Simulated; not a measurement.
# CsCd4Sb3, r2SCAN: a self-consistent calculation at fixed positions

Program: an electronic-structure code (development build), plane waves with its own PAW datasets. The cell is disordered. It was generated, and needn't be a real material.

## Input

Lengths are in Å, energies in eV and positions fractional. Keys for the starting density, mixing and convergence are left out.

```yaml
crystal:
  lattice:
    - [6.861088, -0.91167, -0.126098]
    - [-1.127895, 6.817161, -0.90751]
    - [1.366858, 0.510558, 5.089938]
  atoms:
    - { symbol: Cs, position: [0.444885, 0.671641, 0.944483] }
    - { symbol: Cd, position: [0.9452, 0.457903, 0.682879] }
    - { symbol: Cd, position: [0.329415, 0.330127, 0.457366] }
    - { symbol: Cd, position: [0.781702, 0.638304, 0.331032] }
    - { symbol: Cd, position: [0.084397, 0.177231, 0.071544] }
    - { symbol: Sb, position: [0.297178, 0.920697, 0.511204] }
    - { symbol: Sb, position: [0.671788, 0.216314, 0.117653] }
    - { symbol: Sb, position: [0.889281, 0.02829, 0.617011] }
kpoints:
  mp_grid: { grid: [3, 3, 4], shift: [0.0, 0.0, 0.0] }
magnetization:
  spin_polarized: false
scf:
  occupations: { method: fermi_dirac }
  lower_state_search: "off"
hamiltonian:
  pseudopotentials: { kind: paw }
  xc: r2scan
basis:
  ecutwfc: 500
```

## Result

- Free energy: -58254.1653 eV per cell, -7281.7707 eV per atom (its zero depends on the PAW datasets)
- Energy extrapolated to zero smearing: -58254.0999 eV per cell
- Valence electrons: 134
- k-points at the start of the run: 19
- Spin: not polarised

Electrons near each atom are the smooth valence density's integral over a sphere (radii in Å: Cs 1.40, Cd 1.40, Sb 1.40). The spheres may overlap, only waves up to 11 Å⁻¹ are summed, and the values aren't ionic charges.

| Atom | Electrons |
|---|---|
| Cs 1 | 6.75 |
| Cd 2 | 18.71 |
| Cd 3 | 18.80 |
| Cd 4 | 18.68 |
| Cd 5 | 18.70 |
| Sb 6 | 13.04 |
| Sb 7 | 13.07 |
| Sb 8 | 13.08 |

Long-wave Fourier components of the smooth valence density, as its integral over the cell times exp(-iG·r), in electrons:

| h k l | d, Å | Re | Im |
|---|---|---|---|
| 0 1 0 | 6.676 | -5.98 | -26.0 |
| 1 0 0 | 6.478 | 21.1 | 3.85 |
| 1 -1 0 | 5.472 | 13.4 | -1.91 |
| 0 0 1 | 5.158 | -23.2 | -8.47 |
| 1 0 1 | 4.537 | 5.35 | 22.6 |
| 1 -1 1 | 4.165 | -21.0 | -3.42 |
| 1 1 0 | 4.112 | -13.0 | -20.6 |
| 0 1 -1 | 4.099 | 10.2 | -11.1 |
| 0 1 1 | 4.065 | 3.72 | -11.9 |
| 1 0 -1 | 3.670 | -3.06 | -6.70 |
| 1 -1 -1 | 3.444 | 7.31 | 36.1 |
| 1 1 1 | 3.442 | 18.6 | -5.37 |
| 1 -2 0 | 3.374 | -10.0 | 18.7 |
| 0 2 0 | 3.338 | -2.99 | -8.27 |

This state isn't known to be the ground state.
